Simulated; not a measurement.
# Ba2Zr2F12, BLYP: a self-consistent calculation at fixed positions

Program: an electronic-structure code (development build), plane waves with its own PAW datasets. The cell matches entry 1545777 of the Crystallography Open Database, at 1.039 times its volume per atom.

## Input

Lengths are in Å, energies in eV and positions fractional. Keys for the starting density, mixing and convergence are left out.

```yaml
crystal:
  lattice:
    - [3.889506, 5.75096, 0.0]
    - [3.889506, -5.75096, 0.0]
    - [0.0, 0.0, -5.581323]
  atoms:
    - { symbol: Ba, position: [0.25, 0.75, 0.5584] }
    - { symbol: Ba, position: [0.75, 0.25, 0.4416] }
    - { symbol: Zr, position: [0.25, 0.25, 0.0] }
    - { symbol: Zr, position: [0.75, 0.75, 0.0] }
    - { symbol: F, position: [0.43, 0.57, 0.847] }
    - { symbol: F, position: [0.07, 0.93, 0.847] }
    - { symbol: F, position: [0.57, 0.43, 0.153] }
    - { symbol: F, position: [0.93, 0.07, 0.153] }
    - { symbol: F, position: [0.677, 0.927, 0.753] }
    - { symbol: F, position: [0.823, 0.573, 0.753] }
    - { symbol: F, position: [0.927, 0.677, 0.247] }
    - { symbol: F, position: [0.573, 0.823, 0.247] }
    - { symbol: F, position: [0.323, 0.073, 0.247] }
    - { symbol: F, position: [0.177, 0.427, 0.247] }
    - { symbol: F, position: [0.073, 0.323, 0.753] }
    - { symbol: F, position: [0.427, 0.177, 0.753] }
kpoints:
  mp_grid: { grid: [3, 3, 3], shift: [0.5, 0.5, 0.5] }
magnetization:
  spin_polarized: false
scf:
  occupations: { method: fermi_dirac, width: 0.1336 }
  lower_state_search: "off"
hamiltonian:
  pseudopotentials: { kind: paw }
  xc: blyp
basis:
  ecutwfc: 420
```

## Result

- Free energy: -30089.2901 eV per cell, -1880.5806 eV per atom (its zero depends on the PAW datasets)
- Energy extrapolated to zero smearing: -30089.2901 eV per cell
- Valence electrons: 128
- k-points at the start of the run: 8
- Spin: not polarised

Electrons near each atom are the smooth valence density's integral over a sphere (radii in Å: Ba 1.40, Zr 1.40, F 0.96). The spheres may overlap, only waves up to 11 Å⁻¹ are summed, and the values aren't ionic charges.

| Atom | Electrons |
|---|---|
| Ba 1 | 7.31 |
| Ba 2 | 7.31 |
| Zr 3 | 10.17 |
| Zr 4 | 10.17 |
| F 5 | 6.74 |
| F 6 | 6.74 |
| F 7 | 6.74 |
| F 8 | 6.74 |
| F 9 | 6.74 |
| F 10 | 6.74 |
| F 11 | 6.74 |
| F 12 | 6.74 |
| F 13 | 6.74 |
| F 14 | 6.74 |
| F 15 | 6.74 |
| F 16 | 6.74 |

Long-wave Fourier components of the smooth valence density, as its integral over the cell times exp(-iG·r), in electrons:

| h k l | d, Å | Re | Im |
|---|---|---|---|
| 1 -1 0 | 5.751 | 21.4 | 0.00 |
| 0 0 1 | 5.581 | 21.5 | 0.00 |
| 0 1 1 | 4.219 | -1.26 | 0.00 |
| 0 1 -1 | 4.219 | 1.26 | 0.00 |
| 1 0 1 | 4.219 | 1.26 | 0.00 |
| 1 0 -1 | 4.219 | -1.26 | 0.00 |
| 1 -1 1 | 4.005 | 33.5 | 0.00 |
| 1 -1 -1 | 4.005 | 33.5 | 0.00 |
| 1 1 0 | 3.889 | -19.0 | 0.00 |
| 0 2 0 | 3.222 | -5.67 | 0.00 |
| 2 0 0 | 3.222 | -5.67 | 0.00 |
| 1 1 1 | 3.191 | -7.17 | 0.00 |
| 1 1 -1 | 3.191 | -7.17 | 0.00 |
| 1 -2 1 | 2.928 | 5.01 | 0.00 |

This state isn't known to be the ground state.
